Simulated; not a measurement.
# CrSe2Li, r2SCAN0: a self-consistent calculation at fixed positions

Program: an electronic-structure code (development build), plane waves with its own PAW datasets. The cell is a known structure type with other elements put in, then strained and with its atoms displaced. It was generated, and needn't be a real material.

## Input

Lengths are in Å, energies in eV and positions fractional. Keys for the starting density, mixing and convergence are left out.

```yaml
crystal:
  lattice:
    - [1.866394, 3.232471, -0.010784]
    - [-1.86266, 3.230315, 0.001071]
    - [-0.020649, -0.009769, 6.496804]
  atoms:
    - { symbol: Cr, position: [0.007632, 0.00022, 0.999924], spin: 3.0 }
    - { symbol: Se, position: [0.362932, 0.316969, 0.216109] }
    - { symbol: Se, position: [0.632145, 0.715917, 0.742819] }
    - { symbol: Li, position: [0.054215, 0.00691, 0.508424] }
kpoints:
  mp_grid: { grid: [3, 3, 2], shift: [0, 0, 0] }
magnetization:
  spin_polarized: true
scf:
  occupations: { method: methfessel_paxton, width: 0.0686 }
hamiltonian:
  pseudopotentials: { kind: paw }
  xc: r2scan0
basis:
  ecutwfc: 500
```

## Result

The hybrid ran on the mesh above. Its free energy and density were then corrected to a 6×6×3 mesh, by adding the change that an r2SCAN run showed between the two meshes.

- Free energy: -14545.4945 eV per cell, -3636.3736 eV per atom (its zero depends on the PAW datasets)
- Valence electrons: 49
- k-points at the start of the run: 10
- Spin: collinear
- Total spin moment of the cell: about 3.0 μB

Electrons near each atom are the smooth valence density's integral over a sphere (radii in Å: Cr 1.40, Se 1.40, Li 1.40). The spheres may overlap, only waves up to 11 Å⁻¹ are summed, and the values aren't ionic charges. The spin moments are the program's own, from other spheres that don't overlap.

| Atom | Electrons | Spin moment, μB |
|---|---|---|
| Cr 1 | 12.96 | 3.13 |
| Se 2 | 15.17 | -0.16 |
| Se 3 | 15.13 | -0.14 |
| Li 4 | 2.66 | -0.01 |

Long-wave Fourier components of the smooth valence density, as its integral over the cell times exp(-iG·r), in electrons:

| h k l | d, Å | Re | Im |
|---|---|---|---|
| 0 0 1 | 6.497 | 12.4 | 0.50 |
| 0 0 2 | 3.248 | -10.3 | -6.02 |
| 1 0 0 | 3.232 | -3.73 | -1.36 |
| 1 1 0 | 3.231 | -0.05 | -0.19 |
| 0 1 0 | 3.228 | 4.50 | 0.64 |
| 1 0 -1 | 2.901 | 22.0 | -1.58 |
| 1 1 -1 | 2.897 | -11.4 | 4.29 |
| 0 1 1 | 2.896 | -13.5 | -0.36 |
| 1 1 1 | 2.890 | 24.8 | 1.06 |
| 0 1 -1 | 2.886 | 26.3 | -4.54 |
| 1 0 1 | 2.885 | -9.47 | -2.21 |
| 1 0 -2 | 2.299 | 22.5 | -4.03 |
| 0 1 2 | 2.294 | 11.7 | 0.14 |
| 1 1 -2 | 2.294 | 14.9 | -2.89 |

This state isn't known to be the ground state.
